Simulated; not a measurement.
# F6SiBa, ωPBEh: a self-consistent calculation at fixed positions

Program: an electronic-structure code (development build), plane waves with its own PAW datasets. The cell matches entry 1530106 of the Crystallography Open Database, at 0.989 times its volume per atom.

## Input

Lengths are in Å, energies in eV and positions fractional. Keys for the starting density, mixing and convergence are left out.

```yaml
crystal:
  lattice:
    - [3.581748, 2.067928, 2.330034]
    - [-3.581748, 2.067928, 2.330034]
    - [0.0, -4.135845, 2.330034]
  atoms:
    - { symbol: F, position: [0.2515, 0.9227, 0.2515] }
    - { symbol: F, position: [0.2515, 0.2515, 0.9227] }
    - { symbol: F, position: [0.9227, 0.2515, 0.2515] }
    - { symbol: F, position: [0.7485, 0.0773, 0.7485] }
    - { symbol: F, position: [0.0773, 0.7485, 0.7485] }
    - { symbol: F, position: [0.7485, 0.7485, 0.0773] }
    - { symbol: Si, position: [0.0, 0.0, 0.0] }
    - { symbol: Ba, position: [0.5, 0.5, 0.5] }
kpoints:
  mp_grid: { grid: [2, 2, 2], shift: [0, 0, 0] }
magnetization:
  spin_polarized: false
scf:
  occupations: { method: fermi_dirac }
hamiltonian:
  pseudopotentials: { kind: paw }
  xc: wpbeh
basis:
  ecutwfc: 420
```

## Result

The hybrid ran on the mesh above. Its free energy and density were then corrected to a 4×4×4 mesh, by adding the change that a PBE run showed between the two meshes.

- Free energy: -11450.3595 eV per cell, -1431.2949 eV per atom (its zero depends on the PAW datasets)
- Valence electrons: 56
- k-points at the start of the run: 4
- Spin: not polarised

Electrons near each atom are the smooth valence density's integral over a sphere (radii in Å: F 0.96, Si 1.40, Ba 1.40). The spheres may overlap, only waves up to 11 Å⁻¹ are summed, and the values aren't ionic charges.

| Atom | Electrons |
|---|---|
| F 1 | 6.85 |
| F 2 | 6.85 |
| F 3 | 6.85 |
| F 4 | 6.85 |
| F 5 | 6.85 |
| F 6 | 6.85 |
| Si 7 | 8.21 |
| Ba 8 | 7.29 |

Long-wave Fourier components of the smooth valence density, as its integral over the cell times exp(-iG·r), in electrons:

| h k l | d, Å | Re | Im |
|---|---|---|---|
| 0 0 1 | 4.640 | 7.10 | 0.00 |
| 0 1 0 | 4.640 | 7.10 | 0.00 |
| 1 0 0 | 4.640 | 7.10 | 0.00 |
| 1 -1 0 | 3.582 | 6.38 | 0.00 |
| 0 1 -1 | 3.582 | 6.38 | 0.00 |
| 1 0 -1 | 3.582 | 6.38 | 0.00 |
| 0 1 1 | 3.045 | 3.44 | 0.00 |
| 1 0 1 | 3.045 | 3.44 | 0.00 |
| 1 1 0 | 3.045 | 3.44 | 0.00 |
| 1 1 -1 | 2.835 | 7.11 | 0.00 |
| 1 -1 1 | 2.835 | 7.11 | 0.00 |
| 1 -1 -1 | 2.835 | 7.11 | 0.00 |
| 1 1 1 | 2.330 | -26.6 | 0.00 |
| 0 0 2 | 2.320 | -11.2 | 0.00 |

This state isn't known to be the ground state.
